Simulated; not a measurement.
# Sc2TiO6B2, r2SCAN +U: a self-consistent calculation at fixed positions

Program: an electronic-structure code (development build), plane waves with its own PAW datasets. The cell is a known structure type with other elements put in, at an estimated volume. It was generated, and needn't be a real material.

## Input

Lengths are in Å, energies in eV and positions fractional. Keys for the starting density, mixing and convergence are left out.

```yaml
crystal:
  lattice:
    - [0.0, 4.87142314, 0.0]
    - [4.27178647, -2.43571208, 0.0]
    - [2.76722669, 0.0, -5.05632986]
  atoms:
    - { symbol: Sc, position: [0.2895, 0.579, 0.183] }
    - { symbol: Sc, position: [0.7105, 0.421, 0.817] }
    - { symbol: Ti, position: [0.5, 0.0, 0.5] }
    - { symbol: O, position: [0.7427, 0.9546, 0.7681] }
    - { symbol: O, position: [0.7881, 0.0454, 0.2319] }
    - { symbol: O, position: [0.2573, 0.0454, 0.2319] }
    - { symbol: O, position: [0.2119, 0.9546, 0.7681] }
    - { symbol: O, position: [0.2305, 0.461, 0.666] }
    - { symbol: O, position: [0.7695, 0.539, 0.334] }
    - { symbol: B, position: [0.065, 0.13, 0.738] }
    - { symbol: B, position: [0.935, 0.87, 0.262] }
kpoints:
  mp_grid: { grid: [5, 5, 4], shift: [0.0, 0.0, 0.5] }
magnetization:
  spin_polarized: false
scf:
  occupations: { method: gaussian, width: 0.1058 }
  lower_state_search: "off"
hamiltonian:
  pseudopotentials: { kind: paw }
  xc: r2scan
  hubbard:
    projectors: all-electron-ortho-atomic
    sites: [{ species: Ti, l: d, u_eff: 1.53 }]
basis:
  ecutwfc: 500
```

## Result

- Free energy: -10518.9783 eV per cell, -956.2708 eV per atom (its zero depends on the PAW datasets)
- Energy extrapolated to zero smearing: -10518.9602 eV per cell
- Valence electrons: 76
- k-points at the start of the run: 30
- Spin: not polarised

Electrons near each atom are the smooth valence density's integral over a sphere (radii in Å: Sc 1.40, Ti 1.40, O 0.95, B 1.15). The spheres may overlap, only waves up to 11 Å⁻¹ are summed, and the values aren't ionic charges.

| Atom | Electrons |
|---|---|
| Sc 1 | 9.51 |
| Sc 2 | 9.51 |
| Ti 3 | 12.05 |
| O 4 | 6.02 |
| O 5 | 6.02 |
| O 6 | 6.02 |
| O 7 | 6.02 |
| O 8 | 6.04 |
| O 9 | 6.04 |
| B 10 | 6.37 |
| B 11 | 6.37 |

Eigenvalues of the Hubbard occupation matrices (for one spin):

- Ti 3 3d: 0.17 0.19 0.20 0.22 0.52

Long-wave Fourier components of the smooth valence density, as its integral over the cell times exp(-iG·r), in electrons:

| h k l | d, Å | Re | Im |
|---|---|---|---|
| 0 0 1 | 5.056 | -6.00 | 0.00 |
| 0 1 1 | 4.094 | -1.59 | 0.00 |
| 1 -1 0 | 4.084 | -6.28 | 0.00 |
| 1 0 0 | 4.084 | -6.28 | 0.00 |
| 0 1 0 | 3.747 | 7.24 | 0.00 |
| 1 0 1 | 3.683 | 2.72 | 0.00 |
| 1 -1 -1 | 3.683 | 2.72 | 0.00 |
| 1 0 -1 | 2.835 | 7.81 | 0.00 |
| 1 -1 1 | 2.835 | 7.81 | 0.00 |
| 0 1 2 | 2.814 | 1.48 | 0.00 |
| 0 0 2 | 2.528 | -22.3 | 0.00 |
| 0 1 -1 | 2.492 | -7.72 | 0.00 |
| 1 -2 -1 | 2.458 | 12.3 | 0.00 |
| 1 1 1 | 2.458 | 12.3 | 0.00 |

This state isn't known to be the ground state.
